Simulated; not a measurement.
# Li6Pr2Ge4, PBE +U: a self-consistent calculation at fixed positions

Program: an electronic-structure code (development build), plane waves with its own PAW datasets. The cell is a known structure type with other elements put in, at an estimated volume. It was generated, and needn't be a real material.

## Input

Lengths are in Å, energies in eV and positions fractional. Keys for the starting density, mixing and convergence are left out.

```yaml
crystal:
  lattice:
    - [0.0, 7.43667187, 0.0]
    - [-2.1467833, 3.71833593, 6.83896696]
    - [2.1467833, 3.71833593, 6.83896696]
  atoms:
    - { symbol: Li, position: [0.01285, 0.32055, 0.32045] }
    - { symbol: Li, position: [0.51285, 0.82055, 0.82045] }
    - { symbol: Li, position: [0.48715, 0.17945, 0.17955] }
    - { symbol: Li, position: [0.98715, 0.67945, 0.67955] }
    - { symbol: Li, position: [0.25, 0.75, 0.75] }
    - { symbol: Li, position: [0.75, 0.25, 0.25] }
    - { symbol: Pr, position: [0.0, 0.0, 0.0], spin: 2.0 }
    - { symbol: Pr, position: [0.5, 0.5, 0.5], spin: -2.0 }
    - { symbol: Ge, position: [0.20804, 0.12536, 0.12526] }
    - { symbol: Ge, position: [0.70804, 0.62536, 0.62526] }
    - { symbol: Ge, position: [0.29196, 0.37464, 0.37474] }
    - { symbol: Ge, position: [0.79196, 0.87464, 0.87474] }
kpoints:
  mp_grid: { grid: [3, 5, 5], shift: [0.5, 0.0, 0.0] }
magnetization:
  spin_polarized: true
scf:
  occupations: { method: cold, width: 0.0907 }
hamiltonian:
  pseudopotentials: { kind: paw }
  xc: pbe
  hubbard:
    projectors: all-electron-ortho-atomic
    sites: [{ species: Pr, l: f, u: 5.96, j: 0.73 }]
basis:
  ecutwfc: 420
```

## Result

- Free energy: -32282.1136 eV per cell, -2690.1761 eV per atom (its zero depends on the PAW datasets)
- Energy extrapolated to zero smearing: -32282.1115 eV per cell
- Valence electrons: 100
- k-points at the start of the run: 38
- Spin: collinear
- Total spin moment of the cell: about 0.0 μB

Electrons near each atom are the smooth valence density's integral over a sphere (radii in Å: Li 1.40, Pr 1.40, Ge 1.40). The spheres may overlap, only waves up to 11 Å⁻¹ are summed, and the values aren't ionic charges. The spin moments are the program's own, from other spheres that don't overlap.

| Atom | Electrons | Spin moment, μB |
|---|---|---|
| Li 1 | 3.00 | 0.00 |
| Li 2 | 3.00 | 0.00 |
| Li 3 | 3.00 | 0.00 |
| Li 4 | 3.00 | 0.00 |
| Li 5 | 2.69 | 0.00 |
| Li 6 | 2.69 | 0.00 |
| Pr 7 | 10.40 | 2.00 |
| Pr 8 | 10.40 | -2.00 |
| Ge 9 | 12.92 | 0.00 |
| Ge 10 | 12.92 | 0.00 |
| Ge 11 | 12.92 | 0.00 |
| Ge 12 | 12.92 | 0.00 |

Long-wave Fourier components of the smooth valence density, as its integral over the cell times exp(-iG·r), in electrons:

| h k l | d, Å | Re | Im |
|---|---|---|---|
| 0 1 1 | 6.839 | 9.35 | 0.00 |
| 1 1 0 | 3.718 | -7.29 | 0.00 |
| 1 0 1 | 3.718 | -7.26 | 0.00 |
| 2 1 1 | 3.718 | -7.28 | 0.00 |
| 0 2 2 | 3.420 | -26.2 | 0.00 |
| 1 0 -1 | 3.267 | 41.0 | 0.00 |
| 1 -1 0 | 3.267 | 41.0 | 0.00 |
| 1 2 1 | 3.267 | -18.8 | 0.00 |
| 1 1 2 | 3.267 | -18.8 | 0.00 |
| 2 0 0 | 3.267 | -18.8 | 0.00 |
| 2 2 2 | 3.267 | 41.0 | 0.00 |
| 1 -2 -1 | 2.517 | 35.2 | 0.00 |
| 1 -1 -2 | 2.517 | 35.2 | 0.00 |
| 1 2 3 | 2.517 | 24.0 | 0.00 |

This state isn't known to be the ground state. An open f shell has many self-consistent states, and a run often ends in a higher one.
